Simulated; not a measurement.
# O2H2Na2, a composed functional: a self-consistent calculation at fixed positions

Program: an electronic-structure code (development build), plane waves with its own PAW datasets. The cell matches entry 2310820 of the Crystallography Open Database, at 0.976 times its volume per atom.

## Input

Lengths are in Å, energies in eV and positions fractional. Keys for the starting density, mixing and convergence are left out.

```yaml
crystal:
  lattice:
    - [3.31778842, 0.0, 0.0]
    - [0.0, 3.41697492, 0.0]
    - [-2.05267453, 0.0, 5.67044261]
  atoms:
    - { symbol: O, position: [0.4, 0.25, 0.236] }
    - { symbol: O, position: [0.6, 0.75, 0.764] }
    - { symbol: H, position: [0.462, 0.25, 0.389] }
    - { symbol: H, position: [0.538, 0.75, 0.611] }
    - { symbol: Na, position: [0.141, 0.25, 0.821] }
    - { symbol: Na, position: [0.859, 0.75, 0.179] }
kpoints:
  mp_grid: { grid: [6, 5, 3], shift: [0.0, 0.5, 0.0] }
magnetization:
  spin_polarized: false
scf:
  occupations: { method: fermi_dirac }
  lower_state_search: "off"
hamiltonian:
  pseudopotentials: { kind: paw }
  xc: { exchange: { b88: 0.54, rpbe: 0.46 }, correlation: lyp }
basis:
  ecutwfc: 420
```

## Result

- Free energy: -4153.1818 eV per cell, -692.1970 eV per atom (its zero depends on the PAW datasets)
- Energy extrapolated to zero smearing: -4153.1818 eV per cell
- Valence electrons: 32
- k-points at the start of the run: 30
- Spin: not polarised

Electrons near each atom are the smooth valence density's integral over a sphere (radii in Å: O 0.95, H 0.66, Na 1.40). The spheres may overlap, only waves up to 11 Å⁻¹ are summed, and the values aren't ionic charges.

| Atom | Electrons |
|---|---|
| O 1 | 5.93 |
| O 2 | 5.93 |
| H 3 | 1.36 |
| H 4 | 1.36 |
| Na 5 | 8.41 |
| Na 6 | 8.41 |

Long-wave Fourier components of the smooth valence density, as its integral over the cell times exp(-iG·r), in electrons:

| h k l | d, Å | Re | Im |
|---|---|---|---|
| 0 0 1 | 5.670 | 6.79 | 0.00 |
| 1 0 -1 | 3.238 | 0.14 | 0.00 |
| 1 0 0 | 3.120 | -0.13 | 0.00 |
| 0 1 1 | 2.927 | 2.18 | 0.00 |
| 0 1 -1 | 2.927 | -2.18 | 0.00 |
| 0 0 2 | 2.835 | -17.1 | 0.00 |
| 1 0 -2 | 2.580 | -5.42 | 0.00 |
| 1 0 1 | 2.409 | 7.21 | 0.00 |
| 1 1 -1 | 2.350 | -17.5 | 0.00 |
| 1 -1 -1 | 2.350 | 17.5 | 0.00 |
| 1 1 0 | 2.304 | -13.5 | 0.00 |
| 1 -1 0 | 2.304 | 13.5 | 0.00 |
| 0 1 2 | 2.182 | 8.45 | 0.00 |
| 0 1 -2 | 2.182 | -8.45 | 0.00 |

This state isn't known to be the ground state.
